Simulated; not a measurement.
# Pb4Yb4, PBE: a self-consistent calculation at fixed positions

Program: an electronic-structure code (development build), plane waves with its own PAW datasets. The cell is strained, with displaced atoms. It was generated, and needn't be a real material.

## Input

Lengths are in Å, energies in eV and positions fractional. Keys for the starting density, mixing and convergence are left out.

```yaml
crystal:
  lattice:
    - [5.143326, -0.001399, 0.010175]
    - [0.007491, 5.122561, 4.487316]
    - [0.01029, -5.146207, 4.51438]
  atoms:
    - { symbol: Pb, position: [0.014889, 0.006723, 0.996332] }
    - { symbol: Pb, position: [0.997817, 0.488665, 0.506001] }
    - { symbol: Pb, position: [0.504857, 0.758964, 0.252337] }
    - { symbol: Pb, position: [0.47144, 0.233963, 0.735457] }
    - { symbol: Yb, position: [0.99332, 0.491657, 0.009879] }
    - { symbol: Yb, position: [0.01825, 0.999033, 0.496073] }
    - { symbol: Yb, position: [0.494873, 0.270489, 0.23568] }
    - { symbol: Yb, position: [0.512411, 0.754166, 0.747962] }
kpoints:
  mp_grid: { grid: [4, 3, 3], shift: [0.5, 0.0, 0.0] }
magnetization:
  spin_polarized: true
scf:
  occupations: { method: fermi_dirac }
hamiltonian:
  pseudopotentials: { kind: paw }
  xc: pbe
basis:
  ecutwfc: 420
```

## Result

- Free energy: -102809.4809 eV per cell, -12851.1851 eV per atom (its zero depends on the PAW datasets)
- Energy extrapolated to zero smearing: -102809.3144 eV per cell
- Valence electrons: 152
- k-points at the start of the run: 18
- Spin: collinear, with every site's spin moment under 0.01 μB

Electrons near each atom are the smooth valence density's integral over a sphere (radii in Å: Pb 1.40, Yb 1.40). The spheres may overlap, only waves up to 11 Å⁻¹ are summed, and the values aren't ionic charges.

| Atom | Electrons |
|---|---|
| Pb 1 | 12.09 |
| Pb 2 | 12.09 |
| Pb 3 | 12.09 |
| Pb 4 | 12.10 |
| Yb 5 | 22.00 |
| Yb 6 | 22.01 |
| Yb 7 | 22.01 |
| Yb 8 | 21.99 |

Long-wave Fourier components of the smooth valence density, as its integral over the cell times exp(-iG·r), in electrons:

| h k l | d, Å | Re | Im |
|---|---|---|---|
| 0 0 1 | 6.787 | 0.36 | -1.13 |
| 0 1 0 | 6.751 | -0.28 | -2.18 |
| 1 0 0 | 5.143 | 0.06 | -3.08 |
| 0 1 -1 | 5.134 | -0.45 | -6.41 |
| 0 1 1 | 4.501 | -37.8 | 2.01 |
| 1 0 1 | 4.106 | -0.48 | 1.15 |
| 1 1 0 | 4.096 | -3.79 | -6.37 |
| 1 0 -1 | 4.093 | -0.35 | 2.92 |
| 1 -1 0 | 4.086 | 4.44 | -1.80 |
| 1 -1 1 | 3.635 | -36.0 | -0.23 |
| 1 1 -1 | 3.633 | -36.1 | 5.79 |
| 1 1 1 | 3.394 | 0.56 | -3.54 |
| 0 0 2 | 3.393 | 0.24 | -6.44 |
| 1 -1 -1 | 3.380 | 0.11 | 0.75 |

This state isn't known to be the ground state.
